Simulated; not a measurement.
# TeSc, a composed functional: a self-consistent calculation at fixed positions

Program: an electronic-structure code (development build), plane waves with its own PAW datasets. The cell is a known structure type with other elements put in, then strained and with its atoms displaced. It was generated, and needn't be a real material.

## Input

Lengths are in Å, energies in eV and positions fractional. Keys for the starting density, mixing and convergence are left out.

```yaml
crystal:
  lattice:
    - [3.271092, -0.024027, 0.046493]
    - [-0.024027, 3.264501, -0.050297]
    - [0.062439, -0.067547, 4.431479]
  atoms:
    - { symbol: Te, position: [0.991607, 0.004327, 0.994577] }
    - { symbol: Sc, position: [0.498899, 0.531075, 0.508804] }
kpoints:
  mp_grid: { grid: [6, 6, 4], shift: [0.0, 0.5, 0.5] }
magnetization:
  spin_polarized: false
scf:
  occupations: { method: fermi_dirac }
  lower_state_search: "off"
hamiltonian:
  pseudopotentials: { kind: paw }
  xc: { exchange: r2scan, correlation: pbesol }
basis:
  ecutwfc: 500
```

## Result

- Free energy: -9149.2954 eV per cell, -4574.6477 eV per atom (its zero depends on the PAW datasets)
- Energy extrapolated to zero smearing: -9149.2615 eV per cell
- Valence electrons: 27
- k-points at the start of the run: 72
- Spin: not polarised

Electrons near each atom are the smooth valence density's integral over a sphere (radii in Å: Te 1.40, Sc 1.40). The spheres may overlap, only waves up to 11 Å⁻¹ are summed, and the values aren't ionic charges.

| Atom | Electrons |
|---|---|
| Te 1 | 14.25 |
| Sc 2 | 9.46 |

Long-wave Fourier components of the smooth valence density, as its integral over the cell times exp(-iG·r), in electrons:

| h k l | d, Å | Re | Im |
|---|---|---|---|
| 0 0 1 | 4.429 | 4.05 | 0.89 |
| 1 0 0 | 3.270 | 3.41 | 0.49 |
| 0 1 0 | 3.263 | 3.53 | 1.05 |
| 1 0 1 | 2.666 | 14.1 | 0.44 |
| 0 1 -1 | 2.666 | 14.0 | -1.31 |
| 1 0 -1 | 2.596 | 13.7 | 0.50 |
| 0 1 1 | 2.590 | 13.5 | -1.33 |
| 1 -1 0 | 2.326 | 12.0 | 1.55 |
| 1 1 0 | 2.294 | 11.8 | -0.71 |
| 0 0 2 | 2.214 | 11.5 | -0.07 |
| 1 -1 1 | 2.095 | 2.03 | 0.09 |
| 1 1 -1 | 2.038 | 1.97 | 0.50 |
| 1 1 1 | 2.035 | 2.04 | 1.35 |
| 1 -1 -1 | 2.025 | 2.05 | -0.76 |

This state isn't known to be the ground state.
